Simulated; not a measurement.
# Pt2Bi2, PBE: a self-consistent calculation at fixed positions

Program: an electronic-structure code (development build), plane waves with its own PAW datasets. The cell is strained, with displaced atoms. It was generated, and needn't be a real material.

## Input

Lengths are in Å, energies in eV and positions fractional. Keys for the starting density, mixing and convergence are left out.

```yaml
crystal:
  lattice:
    - [4.420612, 0.014327, 0.004699]
    - [-2.197898, 3.687525, -0.146862]
    - [0.005978, -0.212307, 5.456431]
  atoms:
    - { symbol: Pt, position: [0.065811, 0.944355, 0.049579] }
    - { symbol: Pt, position: [0.037467, 0.103317, 0.493785] }
    - { symbol: Bi, position: [0.374855, 0.612001, 0.233169] }
    - { symbol: Bi, position: [0.59397, 0.332868, 0.73275] }
kpoints:
  mp_grid: { grid: [5, 5, 4], shift: [0.0, 0.0, 0.0] }
magnetization:
  spin_polarized: false
scf:
  occupations: { method: fermi_dirac }
  lower_state_search: "off"
hamiltonian:
  pseudopotentials: { kind: paw }
  xc: pbe
basis:
  ecutwfc: 420
```

## Result

- Free energy: -49838.0797 eV per cell, -12459.5199 eV per atom (its zero depends on the PAW datasets)
- Energy extrapolated to zero smearing: -49838.0464 eV per cell
- Valence electrons: 66
- k-points at the start of the run: 51
- Spin: not polarised

Electrons near each atom are the smooth valence density's integral over a sphere (radii in Å: Pt 1.40, Bi 1.40). The spheres may overlap, only waves up to 11 Å⁻¹ are summed, and the values aren't ionic charges.

| Atom | Electrons |
|---|---|
| Pt 1 | 17.24 |
| Pt 2 | 17.33 |
| Bi 3 | 13.11 |
| Bi 4 | 12.99 |

Long-wave Fourier components of the smooth valence density, as its integral over the cell times exp(-iG·r), in electrons:

| h k l | d, Å | Re | Im |
|---|---|---|---|
| 0 0 1 | 5.444 | -0.75 | -5.28 |
| 1 0 0 | 3.803 | 9.64 | -9.79 |
| 1 -1 0 | 3.780 | 21.3 | -3.76 |
| 0 1 0 | 3.686 | 10.2 | -5.48 |
| 1 0 -1 | 3.175 | 11.0 | 1.84 |
| 0 1 -1 | 3.169 | -12.5 | 13.5 |
| 1 -1 1 | 3.168 | 11.8 | -14.5 |
| 1 0 1 | 3.063 | -12.6 | -7.21 |
| 1 -1 -1 | 3.045 | -16.1 | -5.96 |
| 0 1 1 | 2.947 | 13.4 | 9.82 |
| 0 0 2 | 2.722 | 4.09 | -8.00 |
| 0 1 -2 | 2.276 | 17.3 | 0.94 |
| 1 -1 2 | 2.254 | 8.15 | -3.94 |
| 1 0 -2 | 2.254 | 23.2 | -1.84 |

This state isn't known to be the ground state.
